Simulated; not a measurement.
# Cl6K2Os, a composed functional: a self-consistent calculation at fixed positions

Program: an electronic-structure code (development build), plane waves with its own PAW datasets. The cell is a known structure type with other elements put in, then strained and with its atoms displaced. It was generated, and needn't be a real material.

## Input

Lengths are in Å, energies in eV and positions fractional. Keys for the starting density, mixing and convergence are left out.

```yaml
crystal:
  lattice:
    - [0.107902, 4.651859, 4.778249]
    - [4.827866, -0.002219, 4.88837]
    - [4.848152, 4.782266, -0.022504]
  atoms:
    - { symbol: Cl, position: [0.752241, 0.223479, 0.223918] }
    - { symbol: Cl, position: [0.191775, 0.747218, 0.287841] }
    - { symbol: Cl, position: [0.262162, 0.746401, 0.782907] }
    - { symbol: Cl, position: [0.746636, 0.267359, 0.757714] }
    - { symbol: Cl, position: [0.227625, 0.221356, 0.782692] }
    - { symbol: Cl, position: [0.751649, 0.774846, 0.26821] }
    - { symbol: K, position: [0.29203, 0.23417, 0.239462] }
    - { symbol: K, position: [0.773067, 0.709495, 0.770876] }
    - { symbol: Os, position: [0.983059, 0.947434, 0.028297] }
kpoints:
  mp_grid: { grid: [4, 3, 3], shift: [0.5, 0.5, 0.5] }
magnetization:
  spin_polarized: false
scf:
  occupations: { method: fermi_dirac }
  lower_state_search: "off"
hamiltonian:
  pseudopotentials: { kind: paw }
  xc: { exchange: slater, correlation: pbe }
basis:
  ecutwfc: 420
```

## Result

- Free energy: -20145.8285 eV per cell, -2238.4254 eV per atom (its zero depends on the PAW datasets)
- Energy extrapolated to zero smearing: -20145.6973 eV per cell
- Valence electrons: 76
- k-points at the start of the run: 18
- Spin: not polarised

Electrons near each atom are the smooth valence density's integral over a sphere (radii in Å: Cl 1.28, K 1.40, Os 1.40). The spheres may overlap, only waves up to 11 Å⁻¹ are summed, and the values aren't ionic charges.

| Atom | Electrons |
|---|---|
| Cl 1 | 6.26 |
| Cl 2 | 6.27 |
| Cl 3 | 6.31 |
| Cl 4 | 6.15 |
| Cl 5 | 6.15 |
| Cl 6 | 6.61 |
| K 7 | 7.81 |
| K 8 | 7.81 |
| Os 9 | 15.58 |

Long-wave Fourier components of the smooth valence density, as the integral over the cell of the density times exp(-iG·r), in electrons:

| h k l | d, Å | Re | Im |
|---|---|---|---|
| 0 0 1 | 5.588 | 16.0 | -2.25 |
| 0 1 0 | 5.554 | 13.4 | 3.98 |
| 1 1 1 | 5.552 | 20.5 | 3.09 |
| 1 0 0 | 5.387 | 14.6 | 1.98 |
| 1 1 0 | 4.843 | 8.37 | 6.97 |
| 0 1 1 | 4.782 | 9.47 | -4.38 |
| 1 0 1 | 4.715 | 9.32 | 0.09 |
| 1 2 1 | 3.435 | 12.2 | 6.26 |
| 0 1 -1 | 3.427 | 11.6 | 6.07 |
| 1 1 2 | 3.405 | 13.6 | -1.05 |
| 1 0 -1 | 3.371 | 11.9 | 1.87 |
| 2 1 1 | 3.332 | 12.2 | -0.77 |
| 1 -1 0 | 3.313 | 12.0 | -6.66 |
| 1 2 0 | 2.940 | 4.89 | 6.24 |

This state isn't known to be the ground state.
